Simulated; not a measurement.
# Si8Se8Zr8, r2SCAN: a self-consistent calculation at fixed positions

Program: an electronic-structure code (development build), plane waves with its own PAW datasets. The cell is disordered. It was generated, and needn't be a real material.

## Input

Lengths are in Å, energies in eV and positions fractional. Keys for the starting density, mixing and convergence are left out.

```yaml
crystal:
  lattice:
    - [7.839145, -0.266259, 0.427528]
    - [-1.169434, 7.375491, -0.210372]
    - [-0.569336, -1.087626, 8.1728]
  atoms:
    - { symbol: Si, position: [0.026181, 0.050524, 0.675676] }
    - { symbol: Si, position: [0.905816, 0.838269, 0.972657] }
    - { symbol: Si, position: [0.843048, 0.1329, 0.0652] }
    - { symbol: Si, position: [0.150099, 0.412966, 0.708652] }
    - { symbol: Si, position: [0.893476, 0.654271, 0.712615] }
    - { symbol: Si, position: [0.420145, 0.056559, 0.170977] }
    - { symbol: Si, position: [0.341363, 0.345437, 0.164258] }
    - { symbol: Si, position: [0.74959, 0.860202, 0.599569] }
    - { symbol: Se, position: [0.283011, 0.714362, 0.95757] }
    - { symbol: Se, position: [0.171745, 0.068663, 0.988608] }
    - { symbol: Se, position: [0.649764, 0.350396, 0.095398] }
    - { symbol: Se, position: [0.548057, 0.631876, 0.719912] }
    - { symbol: Se, position: [0.570227, 0.975287, 0.922918] }
    - { symbol: Se, position: [0.046519, 0.680559, 0.455939] }
    - { symbol: Se, position: [0.319616, 0.519933, 0.490569] }
    - { symbol: Se, position: [0.002681, 0.339619, 0.439688] }
    - { symbol: Zr, position: [0.582323, 0.104306, 0.478343] }
    - { symbol: Zr, position: [0.306875, 0.87094, 0.673141] }
    - { symbol: Zr, position: [0.992849, 0.554597, 0.119072] }
    - { symbol: Zr, position: [0.907304, 0.94428, 0.313348] }
    - { symbol: Zr, position: [0.467428, 0.722032, 0.248448] }
    - { symbol: Zr, position: [0.699953, 0.508694, 0.425143] }
    - { symbol: Zr, position: [0.819358, 0.300731, 0.793247] }
    - { symbol: Zr, position: [0.422526, 0.288684, 0.8231] }
kpoints:
  mp_grid: { grid: [3, 3, 3], shift: [0.0, 0.5, 0.5] }
magnetization:
  spin_polarized: false
scf:
  occupations: { method: fermi_dirac, width: 0.0326 }
  lower_state_search: "off"
hamiltonian:
  pseudopotentials: { kind: paw }
  xc: r2scan
basis:
  ecutwfc: 500
```

## Result

- Free energy: -82493.8696 eV per cell, -3437.2446 eV per atom (its zero depends on the PAW datasets)
- Energy extrapolated to zero smearing: -82493.8440 eV per cell
- Valence electrons: 256
- k-points at the start of the run: 14
- Spin: not polarised

Electrons near each atom are the smooth valence density's integral over a sphere (radii in Å: Si 1.40, Se 1.40, Zr 1.40). The spheres may overlap, only waves up to 11 Å⁻¹ are summed, and the values aren't ionic charges.

| Atom | Electrons |
|---|---|
| Si 1 | 3.34 |
| Si 2 | 3.52 |
| Si 3 | 3.59 |
| Si 4 | 3.49 |
| Si 5 | 3.60 |
| Si 6 | 3.52 |
| Si 7 | 3.43 |
| Si 8 | 3.66 |
| Se 9 | 15.18 |
| Se 10 | 15.29 |
| Se 11 | 15.37 |
| Se 12 | 15.29 |
| Se 13 | 15.29 |
| Se 14 | 15.42 |
| Se 15 | 15.32 |
| Se 16 | 15.24 |
| Zr 17 | 10.01 |
| Zr 18 | 10.01 |
| Zr 19 | 9.92 |
| Zr 20 | 9.96 |
| Zr 21 | 9.95 |
| Zr 22 | 10.11 |
| Zr 23 | 10.11 |
| Zr 24 | 10.04 |

Long-wave Fourier components of the smooth valence density, as the integral over the cell of the density times exp(-iG·r), in electrons:

| h k l | d, Å | Re | Im |
|---|---|---|---|
| 0 0 1 | 8.168 | -0.96 | 7.98 |
| 1 0 0 | 7.704 | -14.0 | -6.31 |
| 0 1 0 | 7.248 | -19.6 | 10.4 |
| 0 1 -1 | 5.883 | 33.8 | -20.2 |
| 1 -1 0 | 5.882 | -28.0 | 3.86 |
| 1 0 -1 | 5.719 | -29.1 | 17.5 |
| 1 0 1 | 5.497 | -8.32 | -27.3 |
| 0 1 1 | 5.054 | 28.7 | -1.81 |
| 1 -1 1 | 4.998 | -10.8 | -17.4 |
| 1 1 0 | 4.830 | 20.1 | -5.66 |
| 1 -1 -1 | 4.576 | -0.13 | -19.6 |
| 1 1 -1 | 4.408 | -4.93 | -15.6 |
| 0 0 2 | 4.084 | 36.9 | 19.6 |
| 1 1 1 | 3.945 | 20.8 | -12.5 |

This state isn't known to be the ground state.
